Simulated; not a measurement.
# NaCrSe2, HSE06: a self-consistent calculation at fixed positions

Program: an electronic-structure code (development build), plane waves with its own PAW datasets. The cell matches entry 9012110 of the Crystallography Open Database, at 1.025 times its volume per atom.

## Input

Lengths are in Å, energies in eV and positions fractional. Keys for the starting density, mixing and convergence are left out.

```yaml
crystal:
  lattice:
    - [1.881409, 3.258689, 0.0]
    - [-1.881409, 3.258689, 0.0]
    - [0.0, -2.172459, 6.800826]
  atoms:
    - { symbol: Na, position: [0.5, 0.5, 0.5] }
    - { symbol: Cr, position: [0.0, 0.0, 0.0], spin: 3.0 }
    - { symbol: Se, position: [0.2655, 0.2655, 0.7965] }
    - { symbol: Se, position: [0.7345, 0.7345, 0.2035] }
kpoints:
  mp_grid: { grid: [6, 6, 3], shift: [0, 0, 0] }
magnetization:
  spin_polarized: true
scf:
  occupations: { method: fermi_dirac }
hamiltonian:
  pseudopotentials: { kind: paw }
  xc: hse06
basis:
  ecutwfc: 420
```

## Result

- Free energy: -15808.5570 eV per cell, -3952.1392 eV per atom (its zero depends on the PAW datasets)
- Energy extrapolated to zero smearing: -15808.5569 eV per cell
- Valence electrons: 55
- k-points at the start of the run: 34
- Spin: collinear
- Total spin moment of the cell: about 3.0 μB

Electrons near each atom are the smooth valence density's integral over a sphere (radii in Å: Na 1.40, Cr 1.40, Se 1.40). The spheres may overlap, only waves up to 11 Å⁻¹ are summed, and the values aren't ionic charges. The spin moments are the program's own, from other spheres that don't overlap.

| Atom | Electrons | Spin moment, μB |
|---|---|---|
| Na 1 | 8.29 | -0.01 |
| Cr 2 | 13.12 | 3.07 |
| Se 3 | 15.16 | -0.13 |
| Se 4 | 15.16 | -0.13 |

Long-wave Fourier components of the smooth valence density, as its integral over the cell times exp(-iG·r), in electrons:

| h k l | d, Å | Re | Im |
|---|---|---|---|
| 0 0 1 | 6.801 | 12.9 | 0.00 |
| 0 0 2 | 3.400 | -2.71 | 0.00 |
| 1 0 0 | 3.218 | 0.68 | 0.00 |
| 1 1 -1 | 3.218 | 0.68 | 0.00 |
| 0 1 0 | 3.218 | 0.68 | 0.00 |
| 1 0 -1 | 3.104 | -5.69 | 0.00 |
| 1 1 0 | 3.104 | -5.69 | 0.00 |
| 0 1 -1 | 3.104 | -5.69 | 0.00 |
| 0 1 1 | 2.746 | 34.1 | 0.00 |
| 1 0 1 | 2.746 | 34.1 | 0.00 |
| 1 1 -2 | 2.746 | 34.1 | 0.00 |
| 1 0 -2 | 2.546 | -6.96 | 0.00 |
| 0 1 -2 | 2.546 | -6.96 | 0.00 |
| 1 1 1 | 2.546 | -6.96 | 0.00 |

This state isn't known to be the ground state.
